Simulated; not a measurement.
# SiPt9Yb6, PBE: a self-consistent calculation at fixed positions

Program: an electronic-structure code (development build), plane waves with its own PAW datasets. The system is an isolated atom, molecule or cluster in a periodic box.

## Input

Lengths are in Å, energies in eV and positions fractional. Keys for the starting density, mixing and convergence are left out.

```yaml
crystal:
  lattice:
    - [15.210042, 0.0, 0.0]
    - [0.0, 15.210042, 0.0]
    - [0.0, 0.0, 15.210042]
  atoms:
    - { symbol: Si, position: [0.5, 0.5, 0.5] }
    - { symbol: Pt, position: [0.471921167, 0.36928477, 0.423209293] }
    - { symbol: Yb, position: [0.565706815, 0.5, 0.329852019] }
    - { symbol: Pt, position: [0.471921167, 0.63071523, 0.423209293] }
    - { symbol: Yb, position: [0.34006528, 0.5, 0.408821017] }
    - { symbol: Pt, position: [0.636296513, 0.413522571, 0.485377244] }
    - { symbol: Pt, position: [0.636296513, 0.586477429, 0.485377244] }
    - { symbol: Yb, position: [0.542510865, 0.717192659, 0.578734518] }
    - { symbol: Pt, position: [0.410654978, 0.586477429, 0.593122793] }
    - { symbol: Yb, position: [0.542510865, 0.282807341, 0.578734518] }
    - { symbol: Pt, position: [0.410654978, 0.413522571, 0.593122793] }
    - { symbol: Yb, position: [0.565706815, 0.5, 0.66967902] }
    - { symbol: Pt, position: [0.471921167, 0.63071523, 0.763036293] }
    - { symbol: Pt, position: [0.697562703, 0.36928477, 0.655290744] }
    - { symbol: Yb, position: [0.31686933, 0.717192659, 0.499765519] }
    - { symbol: Pt, position: [0.697562703, 0.63071523, 0.655290744] }
kpoints:
  mp_grid: { grid: [1, 1, 1], shift: [0.0, 0.0, 0.0] }
magnetization:
  spin_polarized: false
scf:
  occupations: { method: fermi_dirac }
  lower_state_search: "off"
hamiltonian:
  pseudopotentials: { kind: paw }
  xc: pbe
basis:
  ecutwfc: 420
```

## Result

- Free energy: -196106.4895 eV per cell, -12256.6556 eV per atom (its zero depends on the PAW datasets)
- Energy extrapolated to zero smearing: -196105.9483 eV per cell
- Valence electrons: 310
- k-points at the start of the run: 1
- Spin: not polarised

Electrons near each atom are the smooth valence density's integral over a sphere (radii in Å: Si 1.40, Pt 1.40, Yb 1.40). The spheres may overlap, only waves up to 11 Å⁻¹ are summed, and the values aren't ionic charges.

| Atom | Electrons |
|---|---|
| Si 1 | 4.38 |
| Pt 2 | 17.05 |
| Yb 3 | 22.13 |
| Pt 4 | 17.09 |
| Yb 5 | 22.08 |
| Pt 6 | 16.99 |
| Pt 7 | 16.98 |
| Yb 8 | 22.05 |
| Pt 9 | 17.09 |
| Yb 10 | 22.06 |
| Pt 11 | 17.03 |
| Yb 12 | 22.11 |
| Pt 13 | 16.73 |
| Pt 14 | 16.78 |
| Yb 15 | 22.04 |
| Pt 16 | 16.76 |

Long-wave Fourier components of the smooth valence density, as its integral over the cell times exp(-iG·r), in electrons:

| h k l | d, Å | Re | Im |
|---|---|---|---|
| 0 0 1 | 15.210 | -225 | 56.5 |
| 0 1 0 | 15.210 | -209 | 35.9 |
| 1 0 0 | 15.210 | -231 | 22.2 |
| 0 1 1 | 10.755 | 133 | -47.8 |
| 0 1 -1 | 10.755 | 158 | 5.09 |
| 1 0 1 | 10.755 | 134 | -45.3 |
| 1 0 -1 | 10.755 | 196 | 32.3 |
| 1 1 0 | 10.755 | 179 | -41.8 |
| 1 -1 0 | 10.755 | 134 | 1.88 |
| 1 1 1 | 8.781 | -95.1 | 35.5 |
| 1 1 -1 | 8.781 | -157 | -2.15 |
| 1 -1 1 | 8.781 | -79.9 | 15.0 |
| 1 -1 -1 | 8.781 | -93.3 | -14.0 |
| 0 0 2 | 7.605 | 70.9 | -41.9 |

This state isn't known to be the ground state.
